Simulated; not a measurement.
# TbS2Rb, LDA +U with spin-orbit coupling: a self-consistent calculation at fixed positions

Program: an electronic-structure code (development build), plane waves with its own PAW datasets. The cell is strained, with displaced atoms. It was generated, and needn't be a real material.

## Input

Lengths are in Å, energies in eV and positions fractional. Keys for the starting density, mixing and convergence are left out.

```yaml
crystal:
  lattice:
    - [2.097217, 3.478889, 0.123486]
    - [-2.02448, 3.436894, 0.038438]
    - [-1.889788, 1.306337, 7.548589]
  atoms:
    - { symbol: Tb, position: [0.517206, 0.001377, 0.50474], spin: 6, spin_axis: [-0.2395, 0.16556, 0.95668] }
    - { symbol: S, position: [0.276783, 0.517672, 0.734199] }
    - { symbol: S, position: [0.791475, 0.522101, 0.300202] }
    - { symbol: Rb, position: [0.033595, 0.991664, 0.002127] }
kpoints:
  mp_grid: { grid: [5, 5, 3], shift: [0.0, 0.0, 0.5] }
magnetization:
  noncollinear: true
  spin_orbit: true
scf:
  occupations: { method: fermi_dirac }
hamiltonian:
  pseudopotentials: { kind: paw_fr }
  xc: lda
  hubbard:
    projectors: all-electron-ortho-atomic
    sites: [{ species: Tb, l: f, u_eff: 2.21 }]
basis:
  ecutwfc: 420
```

## Result

- Free energy: -14661.5073 eV per cell, -3665.3768 eV per atom (its zero depends on the PAW datasets)
- Energy extrapolated to zero smearing: -14661.5067 eV per cell
- Valence electrons: 40
- k-points at the start of the run: 75
- Spin: spinor wavefunctions
- Total spin moment of the cell: about (0.1, -4.8, 3.4) μB

Electrons near each atom are the smooth valence density's integral over a sphere (radii in Å: Tb 1.40, S 1.32, Rb 1.40). The spheres may overlap, only waves up to 11 Å⁻¹ are summed, and the values aren't ionic charges. The spin moments are the program's own, under a smooth weight round each atom that overlaps its neighbours', so an atom can show some of a neighbour's spin and they needn't add up to the total.

| Atom | Electrons | Spin moment (x, y, z), μB |
|---|---|---|
| Tb 1 | 16.63 | 0.14, -4.61, 3.28 |
| S 2 | 5.31 | 0.00, 0.00, 0.00 |
| S 3 | 5.34 | 0.00, 0.00, 0.00 |
| Rb 4 | 7.51 | 0.00, 0.00, 0.00 |

Eigenvalues of the Hubbard occupation matrices (spin and orbital together):

- Tb 1 4f: 0.01 0.01 0.01 0.02 0.04 0.04 0.99 0.99 1.00 1.00 1.00 1.00 1.00 1.00

Long-wave Fourier components of the smooth valence density, as its integral over the cell times exp(-iG·r), in electrons:

| h k l | d, Å | Re | Im |
|---|---|---|---|
| 0 0 1 | 7.553 | -11.6 | 0.67 |
| 0 0 2 | 3.777 | 12.0 | 0.52 |
| 1 0 0 | 3.557 | -7.53 | 0.26 |
| 0 1 1 | 3.461 | -6.25 | 0.32 |
| 1 1 0 | 3.392 | -7.98 | 0.80 |
| 0 1 0 | 3.362 | 10.8 | 0.96 |
| 1 1 1 | 3.348 | 11.4 | 0.05 |
| 1 0 -1 | 3.347 | 10.8 | -1.24 |
| 1 0 1 | 3.103 | 21.2 | -4.36 |
| 0 1 2 | 2.967 | 19.9 | -2.29 |
| 1 1 -1 | 2.891 | 19.8 | -2.68 |
| 1 1 2 | 2.810 | -5.16 | 0.03 |
| 0 1 -1 | 2.790 | -6.15 | 0.00 |
| 1 0 -2 | 2.726 | -5.39 | -0.15 |

This state isn't known to be the ground state. An open f shell has many self-consistent states, and a run often ends in a higher one.
